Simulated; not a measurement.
# B8Os6Sc2, r2SCAN: a self-consistent calculation at fixed positions

Program: an electronic-structure code (development build), plane waves with its own PAW datasets. The cell is strained, with displaced atoms. It was generated, and needn't be a real material.

## Input

Lengths are in Å, energies in eV and positions fractional. Keys for the starting density, mixing and convergence are left out.

```yaml
crystal:
  lattice:
    - [2.974267, -0.000279, 0.026721]
    - [1.487692, -5.996378, 0.093762]
    - [-0.08893, 0.133841, -9.780799]
  atoms:
    - { symbol: B, position: [0.600244, 0.700189, 0.749138] }
    - { symbol: B, position: [0.351201, 0.29865, 0.256531] }
    - { symbol: Os, position: [0.202423, 0.596813, 0.384592] }
    - { symbol: Os, position: [0.775177, 0.403096, 0.879392] }
    - { symbol: Os, position: [0.77666, 0.407303, 0.596512] }
    - { symbol: Os, position: [0.209465, 0.600684, 0.10937] }
    - { symbol: B, position: [0.322362, 0.276848, 0.739948] }
    - { symbol: B, position: [0.63097, 0.732841, 0.247995] }
    - { symbol: Sc, position: [0.487989, 0.002928, 0.989613] }
    - { symbol: Sc, position: [0.504428, 0.01213, 0.492557] }
    - { symbol: B, position: [0.184346, 0.68683, 0.910719] }
    - { symbol: B, position: [0.881239, 0.322904, 0.384815] }
    - { symbol: B, position: [0.816607, 0.311423, 0.10567] }
    - { symbol: B, position: [0.123763, 0.685533, 0.609523] }
    - { symbol: Os, position: [0.010421, 0.976298, 0.751999] }
    - { symbol: Os, position: [0.010107, 0.014389, 0.253412] }
kpoints:
  mp_grid: { grid: [6, 3, 2], shift: [0.0, 0.5, 0.0] }
magnetization:
  spin_polarized: false
scf:
  occupations: { method: gaussian, width: 0.0318 }
  lower_state_search: "off"
hamiltonian:
  pseudopotentials: { kind: paw }
  xc: r2scan
basis:
  ecutwfc: 500
```

## Result

- Free energy: -73925.9823 eV per cell, -4620.3739 eV per atom (its zero depends on the PAW datasets)
- Energy extrapolated to zero smearing: -73925.9805 eV per cell
- Valence electrons: 142
- k-points at the start of the run: 20
- Spin: not polarised

Electrons near each atom are the smooth valence density's integral over a sphere (radii in Å: B 1.15, Os 1.40, Sc 1.40). The spheres may overlap, only waves up to 11 Å⁻¹ are summed, and the values aren't ionic charges.

| Atom | Electrons |
|---|---|
| B 1 | 3.15 |
| B 2 | 3.20 |
| Os 3 | 15.43 |
| Os 4 | 15.33 |
| Os 5 | 15.37 |
| Os 6 | 15.42 |
| B 7 | 3.28 |
| B 8 | 3.41 |
| Sc 9 | 9.75 |
| Sc 10 | 9.74 |
| B 11 | 3.18 |
| B 12 | 3.32 |
| B 13 | 2.95 |
| B 14 | 3.11 |
| Os 15 | 15.27 |
| Os 16 | 15.31 |

Long-wave Fourier components of the smooth valence density, as its integral over the cell times exp(-iG·r), in electrons:

| h k l | d, Å | Re | Im |
|---|---|---|---|
| 0 0 1 | 9.777 | -1.16 | -0.72 |
| 0 1 0 | 5.995 | -5.24 | 0.54 |
| 0 1 -1 | 5.173 | -9.95 | 1.43 |
| 0 1 1 | 5.050 | 11.9 | 1.98 |
| 0 0 2 | 4.888 | -5.80 | 3.48 |
| 0 1 -2 | 3.840 | -13.8 | -3.16 |
| 0 1 2 | 3.739 | -11.6 | 0.32 |
| 0 0 3 | 3.259 | -1.53 | 0.84 |
| 0 2 0 | 2.997 | 34.3 | -0.26 |
| 0 1 -3 | 2.896 | -13.0 | 2.57 |
| 0 2 -1 | 2.888 | 21.1 | -0.70 |
| 1 0 0 | 2.887 | 12.7 | -1.55 |
| 1 1 0 | 2.886 | 18.2 | -0.24 |
| 0 2 1 | 2.844 | -22.7 | -0.04 |

This state isn't known to be the ground state.
